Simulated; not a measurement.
# Sb2Te4Sn, r2SCAN with spin-orbit coupling: a self-consistent calculation at fixed positions

Program: an electronic-structure code (development build), plane waves with its own PAW datasets. The cell is strained, with displaced atoms. It was generated, and needn't be a real material.

## Input

Lengths are in Å, energies in eV and positions fractional. Keys for the starting density, mixing and convergence are left out.

```yaml
crystal:
  lattice:
    - [4.393694, 0.060085, 0.005322]
    - [-2.144812, 3.599261, -0.007503]
    - [-2.162337, 1.161695, 14.22747]
  atoms:
    - { symbol: Sb, position: [0.383014, 0.53652, 0.299016] }
    - { symbol: Sb, position: [0.586363, 0.390172, 0.713693] }
    - { symbol: Te, position: [0.115137, 0.813963, 0.435887] }
    - { symbol: Te, position: [0.863521, 0.145942, 0.570327] }
    - { symbol: Sn, position: [0.993788, 0.959079, 0.994457] }
    - { symbol: Te, position: [0.254241, 0.702124, 0.847952] }
    - { symbol: Te, position: [0.74287, 0.305403, 0.152768] }
kpoints:
  mp_grid: { grid: [5, 5, 2], shift: [0.5, 0.5, 0.0] }
magnetization:
  noncollinear: true
  spin_orbit: true
scf:
  occupations: { method: fermi_dirac }
hamiltonian:
  pseudopotentials: { kind: paw_fr }
  xc: r2scan
basis:
  ecutwfc: 500
```

## Result

- Free energy: -46938.7684 eV per cell, -6705.5383 eV per atom (its zero depends on the PAW datasets)
- Energy extrapolated to zero smearing: -46938.7338 eV per cell
- Valence electrons: 108
- k-points at the start of the run: 26
- Spin: spinor wavefunctions, with every site's spin moment under 0.01 μB

Electrons near each atom are the smooth valence density's integral over a sphere (radii in Å: Sb 1.40, Te 1.40, Sn 1.40). The spheres may overlap, only waves up to 11 Å⁻¹ are summed, and the values aren't ionic charges.

| Atom | Electrons |
|---|---|
| Sb 1 | 12.87 |
| Sb 2 | 12.89 |
| Te 3 | 14.03 |
| Te 4 | 14.02 |
| Sn 5 | 11.99 |
| Te 6 | 14.07 |
| Te 7 | 14.02 |

Long-wave Fourier components of the smooth valence density, as the integral over the cell of the density times exp(-iG·r), in electrons:

| h k l | d, Å | Re | Im |
|---|---|---|---|
| 0 0 1 | 14.232 | -4.60 | 1.28 |
| 0 0 2 | 7.116 | -1.22 | 1.94 |
| 0 0 3 | 4.744 | -4.29 | -0.28 |
| 1 0 0 | 3.790 | 7.78 | -0.17 |
| 1 0 -1 | 3.746 | -0.66 | 1.37 |
| 1 -1 -1 | 3.697 | -2.43 | -1.21 |
| 1 -1 0 | 3.659 | -7.66 | -3.57 |
| 0 1 0 | 3.616 | -4.70 | -0.21 |
| 1 0 1 | 3.585 | -0.82 | -0.55 |
| 0 1 1 | 3.575 | -0.89 | 5.45 |
| 0 0 4 | 3.558 | -0.70 | 0.12 |
| 1 -1 -2 | 3.502 | 4.72 | -1.75 |
| 1 0 -2 | 3.475 | -4.43 | 0.63 |
| 0 1 -1 | 3.438 | 0.73 | -1.73 |

This state isn't known to be the ground state.
